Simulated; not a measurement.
# Li2TaTeO6, r2SCAN: a self-consistent calculation at fixed positions

Program: an electronic-structure code (development build), plane waves with its own PAW datasets. The cell is a known structure type with other elements put in, then strained and with its atoms displaced. It was generated, and needn't be a real material.

## Input

Lengths are in Å, energies in eV and positions fractional. Keys for the starting density, mixing and convergence are left out.

```yaml
crystal:
  lattice:
    - [2.702928, 4.586445, 0.105831]
    - [-2.721439, 4.597132, 0.050954]
    - [-2.666292, 1.616723, 4.536432]
  atoms:
    - { symbol: Li, position: [0.260323, 0.439686, 0.861685] }
    - { symbol: Li, position: [0.771262, 0.46667, 0.338856] }
    - { symbol: Ta, position: [0.981056, 0.999078, 0.995956] }
    - { symbol: Te, position: [0.491695, 0.979908, 0.478891] }
    - { symbol: O, position: [0.13682, 0.144918, 0.229825] }
    - { symbol: O, position: [0.711547, 0.926659, 0.16683] }
    - { symbol: O, position: [0.363283, 0.516377, 0.162068] }
    - { symbol: O, position: [0.259747, 0.155465, 0.737676] }
    - { symbol: O, position: [0.626402, 0.49924, 0.721081] }
    - { symbol: O, position: [0.850698, 0.872932, 0.745915] }
kpoints:
  mp_grid: { grid: [4, 5, 4], shift: [0.5, 0.0, 0.0] }
magnetization:
  spin_polarized: false
scf:
  occupations: { method: fermi_dirac, width: 0.0349 }
  lower_state_search: "off"
hamiltonian:
  pseudopotentials: { kind: paw }
  xc: r2scan
basis:
  ecutwfc: 500
```

## Result

- Free energy: -20764.2171 eV per cell, -2076.4217 eV per atom (its zero depends on the PAW datasets)
- Energy extrapolated to zero smearing: -20764.2119 eV per cell
- Valence electrons: 71
- k-points at the start of the run: 40
- Spin: not polarised

Electrons near each atom are the smooth valence density's integral over a sphere (radii in Å: Li 1.40, Ta 1.40, Te 1.40, O 0.95). The spheres may overlap, only waves up to 11 Å⁻¹ are summed, and the values aren't ionic charges.

| Atom | Electrons |
|---|---|
| Li 1 | 3.44 |
| Li 2 | 2.93 |
| Ta 3 | 11.66 |
| Te 4 | 14.58 |
| O 5 | 5.82 |
| O 6 | 5.88 |
| O 7 | 5.70 |
| O 8 | 5.67 |
| O 9 | 5.82 |
| O 10 | 5.72 |

Long-wave Fourier components of the smooth valence density, as its integral over the cell times exp(-iG·r), in electrons:

| h k l | d, Å | Re | Im |
|---|---|---|---|
| 0 0 1 | 4.535 | 2.17 | 0.04 |
| 1 0 0 | 4.458 | -5.00 | 0.20 |
| 0 1 1 | 4.424 | -2.87 | -2.84 |
| 1 1 0 | 4.303 | -5.64 | 0.29 |
| 1 1 1 | 3.868 | 17.0 | 9.13 |
| 0 1 0 | 3.856 | 18.7 | -1.67 |
| 1 0 -1 | 3.782 | 19.1 | -2.47 |
| 1 0 1 | 2.795 | 11.2 | -0.50 |
| 0 1 2 | 2.751 | 12.5 | 4.09 |
| 1 -1 -1 | 2.712 | 6.91 | 0.87 |
| 1 1 -1 | 2.688 | 14.1 | 7.45 |
| 1 2 1 | 2.670 | 3.59 | 2.17 |
| 2 1 0 | 2.660 | 5.36 | 3.72 |
| 1 1 2 | 2.377 | 2.83 | -1.19 |

This state isn't known to be the ground state.
